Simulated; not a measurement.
# BaSnAg2S4, Hartree-Fock: a self-consistent calculation at fixed positions

Program: an electronic-structure code (development build), plane waves with its own PAW datasets. The cell is strained, with displaced atoms. It was generated, and needn't be a real material.

## Input

Lengths are in Å, energies in eV and positions fractional. Keys for the starting density, mixing and convergence are left out.

```yaml
crystal:
  lattice:
    - [-3.502605, 3.85099, 3.345776]
    - [3.512522, -3.875428, 3.385029]
    - [3.615778, 3.974798, -3.374717]
  atoms:
    - { symbol: Ba, position: [0.028562, 0.006242, 0.014939] }
    - { symbol: Sn, position: [0.535691, 0.007294, 0.492478] }
    - { symbol: Ag, position: [0.186607, 0.486811, 0.693083] }
    - { symbol: Ag, position: [0.821271, 0.407253, 0.292881] }
    - { symbol: S, position: [0.568682, 0.377971, 0.540627] }
    - { symbol: S, position: [0.850384, 0.998907, 0.452561] }
    - { symbol: S, position: [0.503925, 0.022332, 0.838651] }
    - { symbol: S, position: [0.153267, 0.630043, 0.16238] }
kpoints:
  mp_grid: { grid: [2, 3, 2], shift: [0, 0, 0] }
magnetization:
  spin_polarized: false
scf:
  occupations: { method: fermi_dirac }
hamiltonian:
  pseudopotentials: { kind: paw }
  xc: hf
basis:
  ecutwfc: 420
```

## Result

The hybrid ran on the mesh above. Its free energy and density were then corrected to a 4×4×4 mesh, by adding the change that a PBE run showed between the two meshes.

- Free energy: -30470.7783 eV per cell, -3808.8473 eV per atom (its zero depends on the PAW datasets)
- Valence electrons: 86
- k-points at the start of the run: 8
- Spin: not polarised

Electrons near each atom are the smooth valence density's integral over a sphere (radii in Å: Ba 1.40, Sn 1.40, Ag 1.40, S 1.32). The spheres may overlap, only waves up to 11 Å⁻¹ are summed, and the values aren't ionic charges.

| Atom | Electrons |
|---|---|
| Ba 1 | 7.28 |
| Sn 2 | 13.17 |
| Ag 3 | 18.03 |
| Ag 4 | 18.18 |
| S 5 | 5.72 |
| S 6 | 5.83 |
| S 7 | 5.62 |
| S 8 | 5.59 |

Long-wave Fourier components of the smooth valence density, as the integral over the cell of the density times exp(-iG·r), in electrons:

| h k l | d, Å | Re | Im |
|---|---|---|---|
| 0 0 1 | 5.344 | -19.0 | -1.82 |
| 1 -1 0 | 5.195 | -28.5 | 7.71 |
| 0 1 -1 | 5.121 | 7.34 | 6.44 |
| 1 0 0 | 5.084 | 5.39 | 3.00 |
| 0 1 0 | 4.901 | -9.74 | -11.4 |
| 1 0 -1 | 4.886 | -12.2 | -0.56 |
| 1 -1 1 | 3.912 | -5.87 | 2.83 |
| 1 -1 -1 | 3.563 | 28.5 | -11.7 |
| 1 1 -1 | 3.365 | 29.8 | 5.28 |
| 0 1 -2 | 3.091 | 26.8 | -6.02 |
| 1 0 1 | 3.079 | 29.3 | -11.5 |
| 1 -2 1 | 3.036 | 17.3 | -14.8 |
| 2 -1 0 | 3.017 | 22.3 | -0.53 |
| 1 0 -2 | 2.947 | 3.20 | 7.43 |

This state isn't known to be the ground state.
